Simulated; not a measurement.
# Nd3GaSn, a composed functional: a self-consistent calculation at fixed positions

Program: an electronic-structure code (development build), plane waves with its own PAW datasets. The cell is a known structure type with other elements put in, at an estimated volume. It was generated, and needn't be a real material.

## Input

Lengths are in Å, energies in eV and positions fractional. Keys for the starting density, mixing and convergence are left out.

```yaml
crystal:
  lattice:
    - [5.28199758, 0.0, 0.0]
    - [0.0, 5.28199758, 0.0]
    - [0.0, 0.0, 5.28199758]
  atoms:
    - { symbol: Nd, position: [0.0, 0.5, 0.5], spin: 3.0 }
    - { symbol: Nd, position: [0.5, 0.0, 0.5], spin: -3.0 }
    - { symbol: Nd, position: [0.5, 0.5, 0.0], spin: 3.0 }
    - { symbol: Ga, position: [0.5, 0.5, 0.5] }
    - { symbol: Sn, position: [0.0, 0.0, 0.0] }
kpoints:
  mp_grid: { grid: [2, 2, 2], shift: [0, 0, 0] }
magnetization:
  spin_polarized: true
scf:
  occupations: { method: methfessel_paxton, width: 0.0271 }
hamiltonian:
  pseudopotentials: { kind: paw }
  xc:
    exchange: pbe
    correlation: pbe
    exx: { coeff: 0.494, omega: 0.198 }
basis:
  ecutwfc: 420
```

## Result

The hybrid ran on the mesh above. Its free energy and density were then corrected to a 4×4×4 mesh, by adding the change that a PBE run showed between the two meshes.

- Free energy: -31829.2920 eV per cell, -6365.8584 eV per atom (its zero depends on the PAW datasets)
- Valence electrons: 69
- Spin: collinear
- Total spin moment of the cell: about 3.5 μB

Electrons near each atom are the smooth valence density's integral over a sphere (radii in Å: Nd 1.40, Ga 1.40, Sn 1.40). The spheres may overlap, only waves up to 11 Å⁻¹ are summed, and the values aren't ionic charges. The spin moments are the program's own, from other spheres that don't overlap.

| Atom | Electrons | Spin moment, μB |
|---|---|---|
| Nd 1 | 11.51 | 3.10 |
| Nd 2 | 11.52 | -2.91 |
| Nd 3 | 11.51 | 3.10 |
| Ga 4 | 12.85 | 0.12 |
| Sn 5 | 12.11 | -0.13 |

Long-wave Fourier components of the smooth valence density, as its integral over the cell times exp(-iG·r), in electrons:

| h k l | d, Å | Re | Im |
|---|---|---|---|
| 0 0 1 | 5.282 | -10.4 | 0.00 |
| 0 1 0 | 5.282 | -10.4 | 0.00 |
| 1 0 0 | 5.282 | -10.4 | 0.00 |
| 0 1 1 | 3.735 | 11.9 | 0.00 |
| 0 1 -1 | 3.735 | 11.9 | 0.00 |
| 1 0 1 | 3.735 | 11.9 | 0.00 |
| 1 0 -1 | 3.735 | 11.9 | 0.00 |
| 1 1 0 | 3.735 | 11.9 | 0.00 |
| 1 -1 0 | 3.735 | 11.9 | 0.00 |
| 1 1 1 | 3.050 | 18.7 | 0.00 |
| 1 1 -1 | 3.050 | 18.7 | 0.00 |
| 1 -1 1 | 3.050 | 18.7 | 0.00 |
| 1 -1 -1 | 3.050 | 18.7 | 0.00 |
| 0 0 2 | 2.641 | 31.7 | 0.00 |

A later search on this cell and these settings reached a lower state, so the state above isn't the ground state. An open f shell has many self-consistent states, and a run often ends in a higher one.
